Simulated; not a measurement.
# Zn2P2Ca, PBEsol: a self-consistent calculation at fixed positions

Program: an electronic-structure code (development build), plane waves with its own PAW datasets. The cell is strained, with displaced atoms. It was generated, and needn't be a real material.

## Input

Lengths are in Å, energies in eV and positions fractional. Keys for the starting density, mixing and convergence are left out.

```yaml
crystal:
  lattice:
    - [2.081385, 3.504375, -0.019154]
    - [-2.080762, 3.504016, -0.020194]
    - [0.001761, -0.03846, 7.040014]
  atoms:
    - { symbol: Zn, position: [0.362183, 0.290006, 0.625981] }
    - { symbol: Zn, position: [0.632778, 0.658134, 0.379838] }
    - { symbol: P, position: [0.334654, 0.372732, 0.241254] }
    - { symbol: P, position: [0.672531, 0.736112, 0.723366] }
    - { symbol: Ca, position: [0.0656, 0.001218, 0.981395] }
kpoints:
  mp_grid: { grid: [5, 5, 3], shift: [0.0, 0.0, 0.0] }
magnetization:
  spin_polarized: false
scf:
  occupations: { method: fermi_dirac }
  lower_state_search: "off"
hamiltonian:
  pseudopotentials: { kind: paw }
  xc: pbesol
basis:
  ecutwfc: 420
```

## Result

- Free energy: -9838.1619 eV per cell, -1967.6324 eV per atom (its zero depends on the PAW datasets)
- Energy extrapolated to zero smearing: -9838.1591 eV per cell
- Valence electrons: 44
- k-points at the start of the run: 38
- Spin: not polarised

Electrons near each atom are the smooth valence density's integral over a sphere (radii in Å: Zn 1.40, P 1.39, Ca 1.40). The spheres may overlap, only waves up to 11 Å⁻¹ are summed, and the values aren't ionic charges.

| Atom | Electrons |
|---|---|
| Zn 1 | 11.40 |
| Zn 2 | 11.31 |
| P 3 | 4.53 |
| P 4 | 4.73 |
| Ca 5 | 8.44 |

Long-wave Fourier components of the smooth valence density, as its integral over the cell times exp(-iG·r), in electrons:

| h k l | d, Å | Re | Im |
|---|---|---|---|
| 0 0 1 | 7.040 | -7.69 | 1.19 |
| 1 0 0 | 3.579 | -8.71 | -2.70 |
| 0 1 0 | 3.578 | -2.82 | -0.47 |
| 0 0 2 | 3.520 | 1.78 | 0.38 |
| 1 1 0 | 3.504 | -4.46 | -2.88 |
| 0 1 -1 | 3.198 | 3.29 | -3.55 |
| 1 0 -1 | 3.197 | 7.82 | -3.49 |
| 1 0 1 | 3.184 | 19.4 | -2.12 |
| 0 1 1 | 3.182 | 18.1 | 3.82 |
| 1 1 -1 | 3.151 | 18.0 | 1.63 |
| 1 1 1 | 3.123 | 3.07 | -3.47 |
| 0 1 -2 | 2.517 | 18.6 | 1.21 |
| 1 0 -2 | 2.516 | 15.7 | -2.49 |
| 1 0 2 | 2.503 | -5.64 | -0.35 |

This state isn't known to be the ground state.
